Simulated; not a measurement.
# Bi2Na6, r2SCAN0: a self-consistent calculation at fixed positions

Program: an electronic-structure code (development build), plane waves with its own PAW datasets. The cell matches entry 1010291 of the Crystallography Open Database, at 0.987 times its volume per atom.

## Input

Lengths are in Å, energies in eV and positions fractional. Keys for the starting density, mixing and convergence are left out.

```yaml
crystal:
  lattice:
    - [5.424893, 0.0, 0.0]
    - [-2.712447, 4.698099, 0.0]
    - [0.0, 0.0, 9.61405]
  atoms:
    - { symbol: Bi, position: [0.3333, 0.6667, 0.25] }
    - { symbol: Bi, position: [0.6666, 0.3333, 0.75] }
    - { symbol: Na, position: [0.0, 0.0, 0.25] }
    - { symbol: Na, position: [0.0, 0.0, 0.75] }
    - { symbol: Na, position: [0.3333, 0.6667, 0.583] }
    - { symbol: Na, position: [0.6666, 0.3333, 0.083] }
    - { symbol: Na, position: [0.3333, 0.6667, 0.917] }
    - { symbol: Na, position: [0.6667, 0.3334, 0.417] }
kpoints:
  mp_grid: { grid: [3, 3, 1], shift: [0, 0, 0] }
magnetization:
  spin_polarized: false
scf:
  occupations: { method: fermi_dirac }
hamiltonian:
  pseudopotentials: { kind: paw }
  xc: r2scan0
basis:
  ecutwfc: 500
```

## Result

The hybrid ran on the mesh above. Its free energy and density were then corrected to a 4×4×2 mesh, by adding the change that an r2SCAN run showed between the two meshes.

- Free energy: -33751.6094 eV per cell, -4218.9512 eV per atom (its zero depends on the PAW datasets)
- Valence electrons: 84
- k-points at the start of the run: 5
- Spin: not polarised

Electrons near each atom are the smooth valence density's integral over a sphere (radii in Å: Bi 1.40, Na 1.40). The spheres may overlap, only waves up to 11 Å⁻¹ are summed, and the values aren't ionic charges.

| Atom | Electrons |
|---|---|
| Bi 1 | 12.96 |
| Bi 2 | 12.96 |
| Na 3 | 8.27 |
| Na 4 | 8.27 |
| Na 5 | 8.22 |
| Na 6 | 8.22 |
| Na 7 | 8.22 |
| Na 8 | 8.22 |

Long-wave Fourier components of the smooth valence density, as its integral over the cell times exp(-iG·r), in electrons:

| h k l | d, Å | Re | Im |
|---|---|---|---|
| 0 0 2 | 4.807 | -23.3 | 0.00 |
| 0 1 0 | 4.698 | -11.6 | 0.00 |
| 1 -1 0 | 4.698 | -11.6 | -0.01 |
| 1 0 0 | 4.698 | -11.6 | -0.01 |
| 0 1 1 | 4.221 | 5.81 | 0.00 |
| 0 1 -1 | 4.221 | -5.81 | 0.00 |
| 1 -1 1 | 4.221 | 5.81 | 0.00 |
| 1 -1 -1 | 4.221 | -5.81 | 0.00 |
| 1 0 1 | 4.221 | -5.81 | -0.01 |
| 1 0 -1 | 4.221 | 5.81 | 0.00 |
| 0 1 2 | 3.360 | -12.1 | 0.00 |
| 0 1 -2 | 3.360 | -12.1 | 0.00 |
| 1 -1 2 | 3.360 | -12.1 | 0.00 |
| 1 -1 -2 | 3.360 | -12.1 | 0.00 |

This state isn't known to be the ground state.
